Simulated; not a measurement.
# ClKNa2H2, PBE: a self-consistent calculation at fixed positions

Program: an electronic-structure code (development build), plane waves with its own PAW datasets. The cell is a known structure type with other elements put in, then strained and with its atoms displaced. It was generated, and needn't be a real material.

## Input

Lengths are in Å, energies in eV and positions fractional. Keys for the starting density, mixing and convergence are left out.

```yaml
crystal:
  lattice:
    - [-0.004665, 4.553486, 0.056132]
    - [4.408607, -0.004665, -0.117624]
    - [2.35, 2.203769, -5.554881]
  atoms:
    - { symbol: Cl, position: [0.015301, 0.970994, 0.986263] }
    - { symbol: K, position: [0.568419, 0.629674, 0.817204] }
    - { symbol: Na, position: [0.175864, 0.720909, 0.489046] }
    - { symbol: Na, position: [0.741739, 0.243698, 0.486322] }
    - { symbol: H, position: [0.781903, 0.835581, 0.361159] }
    - { symbol: H, position: [0.165332, 0.113772, 0.675863] }
kpoints:
  mp_grid: { grid: [4, 5, 3], shift: [0.5, 0.0, 0.5] }
magnetization:
  spin_polarized: false
scf:
  occupations: { method: fermi_dirac }
  lower_state_search: "off"
hamiltonian:
  pseudopotentials: { kind: paw }
  xc: pbe
basis:
  ecutwfc: 420
```

## Result

- Free energy: -5621.6137 eV per cell, -936.9356 eV per atom (its zero depends on the PAW datasets)
- Energy extrapolated to zero smearing: -5621.6109 eV per cell
- Valence electrons: 36
- k-points at the start of the run: 30
- Spin: not polarised

Electrons near each atom are the smooth valence density's integral over a sphere (radii in Å: Cl 1.28, K 1.40, Na 1.40, H 0.66). The spheres may overlap, only waves up to 11 Å⁻¹ are summed, and the values aren't ionic charges.

| Atom | Electrons |
|---|---|
| Cl 1 | 6.27 |
| K 2 | 7.89 |
| Na 3 | 8.35 |
| Na 4 | 8.36 |
| H 5 | 0.63 |
| H 6 | 0.60 |

Long-wave Fourier components of the smooth valence density, as its integral over the cell times exp(-iG·r), in electrons:

| h k l | d, Å | Re | Im |
|---|---|---|---|
| 0 0 1 | 5.517 | -8.45 | 5.83 |
| 1 0 0 | 4.246 | 2.79 | 3.09 |
| 1 0 1 | 4.172 | -1.48 | -5.17 |
| 0 1 1 | 4.168 | 0.18 | -0.58 |
| 0 1 0 | 4.017 | 0.63 | 5.51 |
| 1 -1 0 | 3.167 | -3.10 | -1.00 |
| 1 1 1 | 3.163 | -1.11 | -5.15 |
| 0 1 2 | 2.900 | 0.72 | -3.75 |
| 1 0 -1 | 2.897 | -0.72 | 3.35 |
| 1 0 2 | 2.826 | 5.46 | -3.26 |
| 1 -1 -1 | 2.815 | 17.9 | -3.66 |
| 1 1 2 | 2.769 | 15.1 | 10.9 |
| 0 0 2 | 2.759 | 12.6 | 6.23 |
| 0 1 -1 | 2.752 | 4.55 | 4.26 |

This state isn't known to be the ground state.
